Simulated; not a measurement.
# Cu4Bi4S8, PBE: a self-consistent calculation at fixed positions

Program: an electronic-structure code (development build), plane waves with its own PAW datasets. The cell matches entry 9009502 of the Crystallography Open Database, at 0.987 times its volume per atom.

## Input

Lengths are in Å, energies in eV and positions fractional. Keys for the starting density, mixing and convergence are left out.

```yaml
crystal:
  lattice:
    - [6.115138, 0.0, 0.0]
    - [0.0, 3.902404, 0.0]
    - [0.0, 0.0, 14.462126]
  atoms:
    - { symbol: Cu, position: [0.746, 0.75, 0.1721] }
    - { symbol: Cu, position: [0.754, 0.25, 0.6721] }
    - { symbol: Cu, position: [0.246, 0.75, 0.3279] }
    - { symbol: Cu, position: [0.254, 0.25, 0.8279] }
    - { symbol: Bi, position: [0.2318, 0.25, 0.0638] }
    - { symbol: Bi, position: [0.2682, 0.75, 0.5638] }
    - { symbol: Bi, position: [0.7318, 0.25, 0.4362] }
    - { symbol: Bi, position: [0.7682, 0.75, 0.9362] }
    - { symbol: S, position: [0.647, 0.25, 0.102] }
    - { symbol: S, position: [0.853, 0.75, 0.602] }
    - { symbol: S, position: [0.147, 0.25, 0.398] }
    - { symbol: S, position: [0.353, 0.75, 0.898] }
    - { symbol: S, position: [0.129, 0.75, 0.182] }
    - { symbol: S, position: [0.371, 0.25, 0.682] }
    - { symbol: S, position: [0.629, 0.75, 0.318] }
    - { symbol: S, position: [0.871, 0.25, 0.818] }
kpoints:
  mp_grid: { grid: [3, 5, 2], shift: [0.0, 0.5, 0.5] }
magnetization:
  spin_polarized: false
scf:
  occupations: { method: fermi_dirac }
  lower_state_search: "off"
hamiltonian:
  pseudopotentials: { kind: paw }
  xc: pbe
basis:
  ecutwfc: 420
```

## Result

- Free energy: -83307.7662 eV per cell, -5206.7354 eV per atom (its zero depends on the PAW datasets)
- Energy extrapolated to zero smearing: -83307.7551 eV per cell
- Valence electrons: 184
- k-points at the start of the run: 6
- Spin: not polarised

Electrons near each atom are the smooth valence density's integral over a sphere (radii in Å: Cu 1.40, Bi 1.40, S 1.32). The spheres may overlap, only waves up to 11 Å⁻¹ are summed, and the values aren't ionic charges.

| Atom | Electrons |
|---|---|
| Cu 1 | 18.82 |
| Cu 2 | 18.82 |
| Cu 3 | 18.82 |
| Cu 4 | 18.82 |
| Bi 5 | 12.69 |
| Bi 6 | 12.69 |
| Bi 7 | 12.69 |
| Bi 8 | 12.69 |
| S 9 | 5.38 |
| S 10 | 5.38 |
| S 11 | 5.38 |
| S 12 | 5.38 |
| S 13 | 5.40 |
| S 14 | 5.40 |
| S 15 | 5.40 |
| S 16 | 5.40 |

Long-wave Fourier components of the smooth valence density, as its integral over the cell times exp(-iG·r), in electrons:

| h k l | d, Å | Re | Im |
|---|---|---|---|
| 0 0 2 | 7.231 | -11.7 | 0.00 |
| 1 0 1 | 5.632 | 0.40 | 0.00 |
| 1 0 -1 | 5.632 | 0.40 | 0.00 |
| 1 0 2 | 4.669 | 28.1 | 0.00 |
| 1 0 -2 | 4.669 | -28.1 | 0.00 |
| 1 0 3 | 3.786 | -3.27 | 0.00 |
| 1 0 -3 | 3.786 | -3.27 | 0.00 |
| 0 1 1 | 3.768 | 45.5 | 0.00 |
| 0 1 -1 | 3.768 | -45.5 | 0.00 |
| 0 0 4 | 3.615 | -38.1 | 0.00 |
| 1 1 1 | 3.208 | -47.8 | 0.00 |
| 1 1 -1 | 3.208 | -47.8 | 0.00 |
| 1 -1 1 | 3.208 | 47.8 | 0.00 |
| 1 -1 -1 | 3.208 | 47.8 | 0.00 |

This state isn't known to be the ground state.
